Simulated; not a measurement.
# Tl4Br4, r2SCAN: a self-consistent calculation at fixed positions

Program: an electronic-structure code (development build), plane waves with its own PAW datasets. The cell is strained, with displaced atoms. It was generated, and needn't be a real material.

## Input

Lengths are in Å, energies in eV and positions fractional. Keys for the starting density, mixing and convergence are left out.

```yaml
crystal:
  lattice:
    - [4.007521, 3.993055, -4.018835]
    - [-3.980146, 3.934858, 3.988013]
    - [3.974227, -0.001724, 3.983818]
  atoms:
    - { symbol: Tl, position: [0.012473, 0.000567, 0.001711] }
    - { symbol: Tl, position: [0.511383, 0.50137, 0.021775] }
    - { symbol: Tl, position: [0.751569, 0.257779, 0.491478] }
    - { symbol: Tl, position: [0.246612, 0.73298, 0.480971] }
    - { symbol: Br, position: [0.261699, 0.254618, 0.497618] }
    - { symbol: Br, position: [0.749648, 0.761446, 0.542842] }
    - { symbol: Br, position: [0.485488, 0.99381, 0.005646] }
    - { symbol: Br, position: [0.006971, 0.490317, 0.98205] }
kpoints:
  mp_grid: { grid: [3, 3, 3], shift: [0.0, 0.0, 0.0] }
magnetization:
  spin_polarized: false
scf:
  occupations: { method: fermi_dirac }
  lower_state_search: "off"
hamiltonian:
  pseudopotentials: { kind: paw }
  xc: r2scan
basis:
  ecutwfc: 500
```

## Result

- Free energy: -57013.4772 eV per cell, -7126.6847 eV per atom (its zero depends on the PAW datasets)
- Energy extrapolated to zero smearing: -57013.4772 eV per cell
- Valence electrons: 80
- k-points at the start of the run: 14
- Spin: not polarised

Electrons near each atom are the smooth valence density's integral over a sphere (radii in Å: Tl 1.40, Br 1.40). The spheres may overlap, only waves up to 11 Å⁻¹ are summed, and the values aren't ionic charges.

| Atom | Electrons |
|---|---|
| Tl 1 | 11.13 |
| Tl 2 | 11.13 |
| Tl 3 | 11.12 |
| Tl 4 | 11.13 |
| Br 5 | 6.07 |
| Br 6 | 6.07 |
| Br 7 | 6.07 |
| Br 8 | 6.07 |

Long-wave Fourier components of the smooth valence density, as the integral over the cell of the density times exp(-iG·r), in electrons:

| h k l | d, Å | Re | Im |
|---|---|---|---|
| 1 0 0 | 6.523 | -0.09 | -0.86 |
| 0 1 0 | 6.460 | -1.44 | -0.13 |
| 1 -1 0 | 5.655 | 0.02 | -0.50 |
| 0 0 1 | 5.627 | 0.16 | -1.55 |
| 1 0 -1 | 4.265 | 1.94 | -2.38 |
| 1 0 1 | 4.257 | -1.68 | 1.22 |
| 0 1 1 | 4.245 | 0.70 | 0.90 |
| 0 1 -1 | 4.241 | 2.02 | -0.47 |
| 1 -1 -1 | 3.994 | 18.0 | -2.47 |
| 1 -1 1 | 3.984 | 17.6 | -0.53 |
| 1 1 0 | 3.964 | 17.7 | -0.70 |
| 2 -1 0 | 3.418 | 0.01 | 0.92 |
| 1 -2 0 | 3.391 | 2.68 | -0.84 |
| 2 0 0 | 3.262 | -0.19 | -1.62 |

This state isn't known to be the ground state.
